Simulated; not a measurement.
# Li2P2H4O4, a composed functional: a self-consistent calculation at fixed positions

Program: an electronic-structure code (development build), plane waves with its own PAW datasets. The cell is a known structure type with other elements put in, at an estimated volume, with no exact symmetry. It was generated, and needn't be a real material.

## Input

Lengths are in Å, energies in eV and positions fractional. Keys for the starting density, mixing and convergence are left out.

```yaml
crystal:
  lattice:
    - [-0.28271338, 5.35564286, 0.01010778]
    - [4.82670022, -2.92684553, 0.02251292]
    - [2.01673641, -0.12096104, -6.29051947]
  atoms:
    - { symbol: Li, position: [0.236945, 0.990772, 0.015861] }
    - { symbol: Li, position: [0.779046, 0.002247, 0.996109] }
    - { symbol: P, position: [0.803851, 0.610081, 0.727181] }
    - { symbol: P, position: [0.163823, 0.375177, 0.277131] }
    - { symbol: H, position: [0.665579, 0.720967, 0.566327] }
    - { symbol: H, position: [0.948379, 0.269, 0.410123] }
    - { symbol: H, position: [0.354507, 0.314624, 0.421401] }
    - { symbol: H, position: [0.028013, 0.690094, 0.582153] }
    - { symbol: O, position: [0.913848, 0.830511, 0.867546] }
    - { symbol: O, position: [0.08043, 0.154005, 0.131367] }
    - { symbol: O, position: [0.635565, 0.288522, 0.860987] }
    - { symbol: O, position: [0.387274, 0.741676, 0.142437] }
kpoints:
  mp_grid: { grid: [4, 4, 3], shift: [0.5, 0.5, 0.0] }
magnetization:
  spin_polarized: false
scf:
  occupations: { method: fermi_dirac }
  lower_state_search: "off"
hamiltonian:
  pseudopotentials: { kind: paw }
  xc: { exchange: { pbe: 0.85, rpw86: 0.15 }, correlation: pbe }
basis:
  ecutwfc: 420
```

## Result

- Free energy: -4266.4226 eV per cell, -355.5352 eV per atom (its zero depends on the PAW datasets)
- Energy extrapolated to zero smearing: -4266.4226 eV per cell
- Valence electrons: 44
- k-points at the start of the run: 24
- Spin: not polarised

Electrons near each atom are the smooth valence density's integral over a sphere (radii in Å: Li 1.40, P 1.39, H 0.66, O 0.95). The spheres may overlap, only waves up to 11 Å⁻¹ are summed, and the values aren't ionic charges.

| Atom | Electrons |
|---|---|
| Li 1 | 4.04 |
| Li 2 | 4.40 |
| P 3 | 7.53 |
| P 4 | 6.56 |
| H 5 | 0.73 |
| H 6 | 0.93 |
| H 7 | 0.72 |
| H 8 | 0.83 |
| O 9 | 5.85 |
| O 10 | 5.81 |
| O 11 | 5.89 |
| O 12 | 5.71 |

Long-wave Fourier components of the smooth valence density, as its integral over the cell times exp(-iG·r), in electrons:

| h k l | d, Å | Re | Im |
|---|---|---|---|
| 0 0 1 | 6.302 | 15.8 | -0.29 |
| 1 -1 0 | 4.790 | 6.39 | -0.29 |
| 0 1 0 | 4.454 | 3.54 | 0.41 |
| 1 0 0 | 4.387 | 5.33 | 1.08 |
| 0 1 1 | 4.290 | 4.94 | -1.15 |
| 1 -1 -1 | 4.158 | -13.8 | -0.80 |
| 1 0 1 | 3.870 | -13.3 | 0.40 |
| 1 -1 1 | 3.543 | 15.6 | -0.28 |
| 1 0 -1 | 3.381 | 14.1 | 0.22 |
| 0 1 -1 | 3.213 | 9.97 | 1.47 |
| 0 0 2 | 3.151 | -0.67 | -0.06 |
| 0 1 2 | 3.034 | 9.40 | -1.47 |
| 1 -1 -2 | 2.857 | -8.42 | -0.14 |
| 1 -2 -1 | 2.784 | -1.36 | 0.36 |

This state isn't known to be the ground state.
